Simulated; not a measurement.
# Rb2Cl7Pb, r2SCAN: a self-consistent calculation at fixed positions

Program: an electronic-structure code (development build), plane waves with its own PAW datasets. The cell is a crystal's, with a point defect. It was generated, and needn't be a real material.

## Input

Lengths are in Å, energies in eV and positions fractional. Keys for the starting density, mixing and convergence are left out.

```yaml
crystal:
  lattice:
    - [0.09823, 5.089407, 5.151075]
    - [5.12464, 0.001802, 5.247503]
    - [5.080129, 5.141324, 0.046314]
  atoms:
    - { symbol: Rb, position: [0.257359, 0.25091, 0.245613] }
    - { symbol: Rb, position: [0.76372, 0.739389, 0.754802] }
    - { symbol: Cl, position: [0.767078, 0.236246, 0.246337] }
    - { symbol: Cl, position: [0.246145, 0.751508, 0.236247] }
    - { symbol: Cl, position: [0.242249, 0.750165, 0.761166] }
    - { symbol: Cl, position: [0.76187, 0.256015, 0.748189] }
    - { symbol: Cl, position: [0.233581, 0.250854, 0.763542] }
    - { symbol: Cl, position: [0.759797, 0.755289, 0.25278] }
    - { symbol: Pb, position: [0.996534, 0.008364, 0.005184] }
    - { symbol: Cl, position: [0.616521, 0.409995, 0.481657] }
kpoints:
  mp_grid: { grid: [3, 3, 3], shift: [0.0, 0.0, 0.0] }
magnetization:
  spin_polarized: false
scf:
  occupations: { method: fermi_dirac }
  lower_state_search: "off"
hamiltonian:
  pseudopotentials: { kind: paw }
  xc: r2scan
total_charge: -2
basis:
  ecutwfc: 500
```

## Result

- Free energy: -26059.2432 eV per cell, -2605.9243 eV per atom (its zero depends on the PAW datasets)
- Energy extrapolated to zero smearing: -26059.2128 eV per cell
- Valence electrons: 83
- k-points at the start of the run: 14
- Spin: not polarised

Electrons near each atom are the smooth valence density's integral over a sphere (radii in Å: Rb 1.40, Cl 1.28, Pb 1.40). The spheres may overlap, only waves up to 11 Å⁻¹ are summed, and the values aren't ionic charges.

| Atom | Electrons |
|---|---|
| Rb 1 | 7.46 |
| Rb 2 | 7.46 |
| Cl 3 | 6.56 |
| Cl 4 | 6.35 |
| Cl 5 | 6.32 |
| Cl 6 | 6.46 |
| Cl 7 | 6.35 |
| Cl 8 | 6.35 |
| Pb 9 | 12.46 |
| Cl 10 | 6.61 |

Long-wave Fourier components of the smooth valence density, as its integral over the cell times exp(-iG·r), in electrons:

| h k l | d, Å | Re | Im |
|---|---|---|---|
| 1 1 1 | 5.962 | 7.53 | -0.39 |
| 0 1 0 | 5.957 | 6.49 | -3.71 |
| 0 0 1 | 5.889 | 7.42 | -1.03 |
| 1 0 0 | 5.810 | 9.81 | 4.09 |
| 1 1 0 | 5.174 | 14.9 | -1.20 |
| 1 0 1 | 5.114 | 13.9 | -3.60 |
| 0 1 1 | 5.052 | 13.6 | 1.41 |
| 1 2 1 | 3.666 | 14.1 | 1.19 |
| 0 1 -1 | 3.656 | 14.2 | 2.99 |
| 2 1 1 | 3.619 | 13.4 | -4.30 |
| 1 1 2 | 3.613 | 14.7 | -1.96 |
| 1 -1 0 | 3.575 | 11.2 | -3.41 |
| 1 0 -1 | 3.565 | 13.0 | -4.61 |
| 1 2 0 | 3.140 | 3.47 | -2.01 |

This state isn't known to be the ground state.
